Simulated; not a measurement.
# La2Pt2Ge2, LDA with spin-orbit coupling: a self-consistent calculation at fixed positions

Program: an electronic-structure code (development build), plane waves with its own PAW datasets. The cell is a known structure type with other elements put in, at an estimated volume. It was generated, and needn't be a real material.

## Input

Lengths are in Å, energies in eV and positions fractional. Keys for the starting density, mixing and convergence are left out.

```yaml
crystal:
  lattice:
    - [4.444248, 0.0, 0.0]
    - [-2.222124, 3.848836, 0.0]
    - [0.0, 0.0, 8.128034]
  atoms:
    - { symbol: La, position: [0.0, 0.0, 0.0096] }
    - { symbol: La, position: [0.0, 0.0, 0.5096] }
    - { symbol: Pt, position: [0.3333, 0.6667, 0.25] }
    - { symbol: Pt, position: [0.6666, 0.3333, 0.75] }
    - { symbol: Ge, position: [0.3333, 0.6667, 0.7773] }
    - { symbol: Ge, position: [0.6666, 0.3333, 0.2773] }
kpoints:
  mp_grid: { grid: [5, 5, 3], shift: [0.0, 0.0, 0.0] }
magnetization:
  noncollinear: true
  spin_orbit: true
scf:
  occupations: { method: methfessel_paxton, width: 0.1309 }
hamiltonian:
  pseudopotentials: { kind: paw_fr }
  xc: lda
basis:
  ecutwfc: 420
```

## Result

- Free energy: -45156.6616 eV per cell, -7526.1103 eV per atom (its zero depends on the PAW datasets)
- Energy extrapolated to zero smearing: -45156.6593 eV per cell
- Valence electrons: 86
- k-points at the start of the run: 24
- Spin: spinor wavefunctions, with every site's spin moment under 0.01 μB

Electrons near each atom are the smooth valence density's integral over a sphere (radii in Å: La 1.40, Pt 1.40, Ge 1.40). The spheres may overlap, only waves up to 11 Å⁻¹ are summed, and the values aren't ionic charges.

| Atom | Electrons |
|---|---|
| La 1 | 8.19 |
| La 2 | 8.19 |
| Pt 3 | 17.03 |
| Pt 4 | 17.03 |
| Ge 5 | 13.13 |
| Ge 6 | 13.13 |

Long-wave Fourier components of the smooth valence density, as the integral over the cell of the density times exp(-iG·r), in electrons:

| h k l | d, Å | Re | Im |
|---|---|---|---|
| 0 0 2 | 4.064 | -36.2 | 6.10 |
| 0 1 0 | 3.849 | -12.8 | 0.00 |
| 1 0 0 | 3.849 | -12.8 | -0.01 |
| 1 -1 0 | 3.849 | -12.8 | -0.01 |
| 0 1 1 | 3.479 | 3.40 | 3.13 |
| 0 1 -1 | 3.479 | -3.40 | 3.13 |
| 1 0 1 | 3.478 | -3.39 | -3.13 |
| 1 0 -1 | 3.478 | 3.40 | -3.13 |
| 1 -1 1 | 3.478 | 3.39 | 3.13 |
| 1 -1 -1 | 3.478 | -3.40 | 3.13 |
| 0 1 2 | 2.795 | 25.7 | -3.98 |
| 0 1 -2 | 2.795 | 25.7 | 3.98 |
| 1 0 2 | 2.795 | 25.7 | -3.97 |
| 1 0 -2 | 2.795 | 25.7 | 3.98 |

This state isn't known to be the ground state.
